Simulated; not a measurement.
# B4Fe4O12, PBE +U: a self-consistent calculation at fixed positions

Program: an electronic-structure code (development build), plane waves with its own PAW datasets. The cell matches entry 1511131 of the Crystallography Open Database, at 0.996 times its volume per atom.

## Input

Lengths are in Å, energies in eV and positions fractional. Keys for the starting density, mixing and convergence are left out.

```yaml
crystal:
  lattice:
    - [0.0, 2.66725304, 9.64909611]
    - [4.61982184, 0.0, 0.0]
    - [0.0, -2.66725304, 4.82454805]
  atoms:
    - { symbol: B, position: [0.25, 0.0, 0.25] }
    - { symbol: B, position: [0.75, 0.5, 0.25] }
    - { symbol: B, position: [0.25, 0.5, 0.75] }
    - { symbol: B, position: [0.75, 0.0, 0.75] }
    - { symbol: Fe, position: [0.0, 0.0, 0.0] }
    - { symbol: Fe, position: [0.5, 0.5, 0.0] }
    - { symbol: Fe, position: [0.0, 0.5, 0.5] }
    - { symbol: Fe, position: [0.5, 0.0, 0.5] }
    - { symbol: O, position: [0.25, 0.2981, 0.25] }
    - { symbol: O, position: [0.75, 0.7981, 0.25] }
    - { symbol: O, position: [0.39905, 0.85095, 0.9519] }
    - { symbol: O, position: [0.89905, 0.35095, 0.9519] }
    - { symbol: O, position: [0.10095, 0.85095, 0.5481] }
    - { symbol: O, position: [0.60095, 0.35095, 0.5481] }
    - { symbol: O, position: [0.25, 0.2019, 0.75] }
    - { symbol: O, position: [0.75, 0.7019, 0.75] }
    - { symbol: O, position: [0.10095, 0.64905, 0.0481] }
    - { symbol: O, position: [0.60095, 0.14905, 0.0481] }
    - { symbol: O, position: [0.39905, 0.64905, 0.4519] }
    - { symbol: O, position: [0.89905, 0.14905, 0.4519] }
kpoints:
  mp_grid: { grid: [3, 4, 5], shift: [0.5, 0.0, 0.0] }
magnetization:
  spin_polarized: true
scf:
  occupations: { method: fermi_dirac }
hamiltonian:
  pseudopotentials: { kind: paw }
  xc: pbe
  hubbard:
    projectors: all-electron-ortho-atomic
    sites: [{ species: Fe, l: d, u: 6.15, j: 0.81 }]
basis:
  ecutwfc: 420
```

## Result

- Free energy: -25353.1300 eV per cell, -1267.6565 eV per atom (its zero depends on the PAW datasets)
- Energy extrapolated to zero smearing: -25353.1300 eV per cell
- Valence electrons: 148
- k-points at the start of the run: 31 (the crystal's symmetry wasn't imposed)
- Spin: collinear
- Total spin moment of the cell: about 0.0 μB

Electrons near each atom are the smooth valence density's integral over a sphere (radii in Å: B 1.15, Fe 1.40, O 0.95). The spheres may overlap, only waves up to 11 Å⁻¹ are summed, and the values aren't ionic charges. The spin moments are the program's own, from other spheres that don't overlap.

| Atom | Electrons | Spin moment, μB |
|---|---|---|
| B 1 | 5.32 | 0.00 |
| B 2 | 5.32 | 0.00 |
| B 3 | 5.32 | 0.00 |
| B 4 | 5.32 | 0.00 |
| Fe 5 | 15.60 | -3.99 |
| Fe 6 | 15.60 | -3.99 |
| Fe 7 | 15.60 | 3.99 |
| Fe 8 | 15.60 | 3.99 |
| O 9 | 5.92 | 0.00 |
| O 10 | 5.92 | 0.00 |
| O 11 | 5.92 | 0.00 |
| O 12 | 5.92 | 0.00 |
| O 13 | 5.92 | 0.00 |
| O 14 | 5.92 | 0.00 |
| O 15 | 5.92 | 0.00 |
| O 16 | 5.92 | 0.00 |
| O 17 | 5.92 | 0.00 |
| O 18 | 5.92 | 0.00 |
| O 19 | 5.92 | 0.00 |
| O 20 | 5.92 | 0.00 |

Long-wave Fourier components of the smooth valence density, as its integral over the cell times exp(-iG·r), in electrons:

| h k l | d, Å | Re | Im |
|---|---|---|---|
| 1 1 1 | 3.501 | 34.1 | 0.00 |
| 1 -1 1 | 3.501 | 34.1 | 0.00 |
| 2 0 0 | 3.501 | 34.1 | 0.00 |
| 3 1 1 | 2.684 | 52.2 | 0.00 |
| 3 -1 1 | 2.684 | 52.2 | 0.00 |
| 2 0 2 | 2.684 | 52.2 | 0.00 |
| 4 0 2 | 2.412 | -10.3 | 0.00 |
| 0 2 0 | 2.310 | 19.6 | 0.00 |
| 1 1 -1 | 2.310 | 19.6 | 0.00 |
| 1 -1 -1 | 2.310 | 19.6 | 0.00 |
| 2 2 1 | 2.083 | -32.1 | 0.00 |
| 2 -2 1 | 2.083 | 32.1 | 0.00 |
| 3 1 0 | 2.083 | 32.1 | 0.00 |
| 3 -1 0 | 2.083 | -32.1 | 0.00 |

This state isn't known to be the ground state.
